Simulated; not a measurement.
# V2Pb2O6, PBE: a self-consistent calculation at fixed positions

Program: an electronic-structure code (development build), plane waves with its own PAW datasets. The cell is strained, with displaced atoms. It was generated, and needn't be a real material.

## Input

Lengths are in Å, energies in eV and positions fractional. Keys for the starting density, mixing and convergence are left out.

```yaml
crystal:
  lattice:
    - [7.912567, -0.205293, 0.071271]
    - [-0.102646, 3.808942, -0.01021]
    - [0.043797, -0.012548, 4.651494]
  atoms:
    - { symbol: V, position: [0.018952, 0.005283, 0.001492] }
    - { symbol: V, position: [0.515577, 0.998493, 0.014909] }
    - { symbol: Pb, position: [0.253773, 0.452711, 0.555278] }
    - { symbol: Pb, position: [0.757088, 0.456001, 0.575346] }
    - { symbol: O, position: [0.263097, 0.023446, 0.887111] }
    - { symbol: O, position: [0.758614, 0.02904, 0.921062] }
    - { symbol: O, position: [0.993195, 0.527596, 0.857676] }
    - { symbol: O, position: [0.509088, 0.472751, 0.888766] }
    - { symbol: O, position: [0.99568, 0.000333, 0.400228] }
    - { symbol: O, position: [0.507268, 0.971913, 0.385374] }
kpoints:
  mp_grid: { grid: [3, 5, 4], shift: [0.0, 0.5, 0.5] }
magnetization:
  spin_polarized: false
scf:
  occupations: { method: fermi_dirac }
  lower_state_search: "off"
hamiltonian:
  pseudopotentials: { kind: paw }
  xc: pbe
basis:
  ecutwfc: 420
```

## Result

- Free energy: -33044.7529 eV per cell, -3304.4753 eV per atom (its zero depends on the PAW datasets)
- Energy extrapolated to zero smearing: -33044.6128 eV per cell
- Valence electrons: 90
- k-points at the start of the run: 30
- Spin: not polarised

Electrons near each atom are the smooth valence density's integral over a sphere (radii in Å: V 1.40, Pb 1.40, O 0.95). The spheres may overlap, only waves up to 11 Å⁻¹ are summed, and the values aren't ionic charges.

| Atom | Electrons |
|---|---|
| V 1 | 12.65 |
| V 2 | 13.12 |
| Pb 3 | 11.86 |
| Pb 4 | 11.91 |
| O 5 | 5.65 |
| O 6 | 5.65 |
| O 7 | 5.66 |
| O 8 | 5.66 |
| O 9 | 5.57 |
| O 10 | 5.63 |

Long-wave Fourier components of the smooth valence density, as its integral over the cell times exp(-iG·r), in electrons:

| h k l | d, Å | Re | Im |
|---|---|---|---|
| 1 0 0 | 7.903 | 0.10 | 0.79 |
| 0 0 1 | 4.651 | 9.66 | 14.0 |
| 1 0 1 | 4.041 | -1.48 | 2.83 |
| 1 0 -1 | 3.977 | -1.04 | -0.88 |
| 2 0 0 | 3.952 | 10.3 | -1.81 |
| 0 1 0 | 3.805 | 11.3 | -6.11 |
| 1 -1 0 | 3.501 | -0.14 | -0.83 |
| 1 1 0 | 3.360 | -0.25 | 0.04 |
| 2 0 1 | 3.039 | 20.4 | -14.6 |
| 2 0 -1 | 2.985 | 22.9 | 7.43 |
| 0 1 -1 | 2.952 | 20.5 | 14.9 |
| 0 1 1 | 2.938 | 26.1 | -11.5 |
| 2 -1 0 | 2.816 | 19.9 | -9.04 |
| 1 -1 1 | 2.814 | 3.59 | -1.81 |

This state isn't known to be the ground state.
